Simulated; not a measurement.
# O5Ti2Hg2, LDA +U: a self-consistent calculation at fixed positions

Program: an electronic-structure code (development build), plane waves with its own PAW datasets. The cell is a crystal's, with a point defect. It was generated, and needn't be a real material.

## Input

Lengths are in Å, energies in eV and positions fractional. Keys for the starting density, mixing and convergence are left out.

```yaml
crystal:
  lattice:
    - [2.683909, 4.739535, 0.021248]
    - [-2.745793, 4.775264, 0.029002]
    - [-2.731703, 1.628123, 4.575374]
  atoms:
    - { symbol: O, position: [0.688798, 0.080921, 0.737064] }
    - { symbol: O, position: [0.258921, 0.912547, 0.746082] }
    - { symbol: O, position: [0.731114, 0.092917, 0.254949] }
    - { symbol: O, position: [0.330929, 0.93054, 0.269942] }
    - { symbol: O, position: [0.188114, 0.492483, 0.268996] }
    - { symbol: Ti, position: [0.989566, 0.030186, 0.981438] }
    - { symbol: Ti, position: [0.507534, 0.97351, 0.501675] }
    - { symbol: Hg, position: [0.253244, 0.519921, 0.727818] }
    - { symbol: Hg, position: [0.76191, 0.472239, 0.245678] }
kpoints:
  mp_grid: { grid: [4, 5, 4], shift: [0.5, 0.0, 0.0] }
magnetization:
  spin_polarized: true
scf:
  occupations: { method: fermi_dirac, width: 0.0169 }
hamiltonian:
  pseudopotentials: { kind: paw }
  xc: lda
  hubbard:
    projectors: atomic
    sites: [{ species: Ti, l: d, u_eff: 6.05 }]
    double_counting: amf
total_charge: 1
basis:
  ecutwfc: 420
```

## Result

- Free energy: -34735.3683 eV per cell, -3859.4854 eV per atom (its zero depends on the PAW datasets)
- Energy extrapolated to zero smearing: -34735.3675 eV per cell
- Valence electrons: 93
- k-points at the start of the run: 40
- Spin: collinear, with every site's spin moment under 0.01 μB

Electrons near each atom are the smooth valence density's integral over a sphere (radii in Å: O 0.95, Ti 1.40, Hg 1.40). The spheres may overlap, only waves up to 11 Å⁻¹ are summed, and the values aren't ionic charges.

| Atom | Electrons |
|---|---|
| O 1 | 5.54 |
| O 2 | 5.60 |
| O 3 | 5.60 |
| O 4 | 5.62 |
| O 5 | 5.49 |
| Ti 6 | 11.00 |
| Ti 7 | 11.76 |
| Hg 8 | 18.34 |
| Hg 9 | 18.37 |

Long-wave Fourier components of the smooth valence density, as its integral over the cell times exp(-iG·r), in electrons:

| h k l | d, Å | Re | Im |
|---|---|---|---|
| 0 0 1 | 4.563 | -3.89 | -4.31 |
| 0 1 1 | 4.492 | -4.62 | 2.88 |
| 1 1 0 | 4.479 | 6.72 | 2.67 |
| 1 0 0 | 4.440 | -2.64 | -3.76 |
| 1 1 1 | 3.926 | -9.18 | 2.01 |
| 0 1 0 | 3.884 | -0.10 | -1.62 |
| 1 0 -1 | 3.863 | -8.63 | 4.84 |
| 0 1 2 | 2.785 | 25.3 | 5.77 |
| 1 0 1 | 2.768 | 33.5 | 1.44 |
| 1 1 -1 | 2.764 | 33.0 | -6.11 |
| 1 2 1 | 2.754 | 28.0 | 2.19 |
| 2 1 0 | 2.723 | 23.5 | 2.46 |
| 1 -1 -1 | 2.715 | 31.0 | -6.11 |
| 1 1 2 | 2.384 | -1.93 | -3.76 |

This state isn't known to be the ground state.
